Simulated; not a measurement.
# N4Be4Ca2, a composed functional: a self-consistent calculation at fixed positions

Program: an electronic-structure code (development build), plane waves with its own PAW datasets. The cell is a slab in vacuum. It was generated, and needn't be a real material.

## Input

Lengths are in Å, energies in eV and positions fractional. Keys for the starting density, mixing and convergence are left out.

```yaml
crystal:
  lattice:
    - [5.246935, 0.0, 0.0]
    - [2.532066, 4.519099, 0.0]
    - [0.0, 0.0, 20.17700231]
  atoms:
    - { symbol: "N", position: [0.783031, 0.491439, 0.46511845] }
    - { symbol: "N", position: [0.235221, 0.901867, 0.43058302] }
    - { symbol: "N", position: [0.559825, 0.986324, 0.53470298] }
    - { symbol: "N", position: [0.1239, 0.556703, 0.56886277] }
    - { symbol: Be, position: [0.421866, 0.293086, 0.5787283] }
    - { symbol: Be, position: [0.831683, 0.679592, 0.52430599] }
    - { symbol: Be, position: [0.927047, 0.184184, 0.4212717] }
    - { symbol: Be, position: [0.510007, 0.794576, 0.4730133] }
    - { symbol: Ca, position: [0.006637, 0.103067, 0.55014051] }
    - { symbol: Ca, position: [0.332958, 0.365032, 0.44863937] }
kpoints:
  mp_grid: { grid: [4, 4, 1], shift: [0.5, 0.5, 0.0] }
magnetization:
  spin_polarized: false
scf:
  occupations: { method: fermi_dirac }
  lower_state_search: "off"
hamiltonian:
  pseudopotentials: { kind: paw }
  xc: { exchange: r2scan, correlation: pbe }
efield:
  axis: 3
  dipole_correction: true
basis:
  ecutwfc: 500
```

## Result

- Free energy: -5562.6806 eV per cell, -556.2681 eV per atom (its zero depends on the PAW datasets)
- Energy extrapolated to zero smearing: -5562.6804 eV per cell
- Valence electrons: 48
- k-points at the start of the run: 8
- Spin: not polarised

Electrons near each atom are the smooth valence density's integral over a sphere (radii in Å: N 1.02, Be 1.31, Ca 1.40). The spheres may overlap, only waves up to 11 Å⁻¹ are summed, and the values aren't ionic charges.

| Atom | Electrons |
|---|---|
| N 1 | 5.16 |
| N 2 | 5.00 |
| N 3 | 5.13 |
| N 4 | 5.00 |
| Be 5 | 3.30 |
| Be 6 | 4.29 |
| Be 7 | 3.06 |
| Be 8 | 4.49 |
| Ca 9 | 8.50 |
| Ca 10 | 8.51 |

Long-wave Fourier components of the smooth valence density, as its integral over the cell times exp(-iG·r), in electrons:

| h k l | d, Å | Re | Im |
|---|---|---|---|
| 0 0 1 | 20.177 | -44.7 | -0.12 |
| 0 0 2 | 10.088 | 35.6 | 0.19 |
| 0 0 3 | 6.726 | -23.2 | -0.20 |
| 0 0 4 | 5.044 | 10.1 | 0.13 |
| 1 0 0 | 4.577 | 3.69 | -7.68 |
| 0 1 0 | 4.519 | 0.37 | -5.07 |
| 1 1 0 | 4.498 | -1.73 | -0.91 |
| 1 0 1 | 4.464 | -4.78 | 9.55 |
| 1 0 -1 | 4.464 | -1.61 | 3.73 |
| 0 1 1 | 4.410 | -0.37 | 6.22 |
| 0 1 -1 | 4.410 | -0.38 | 3.48 |
| 1 1 1 | 4.390 | -0.08 | -0.03 |
| 1 1 -1 | 4.390 | 3.77 | 2.04 |
| 1 0 2 | 4.168 | 4.78 | -9.16 |

This state isn't known to be the ground state.
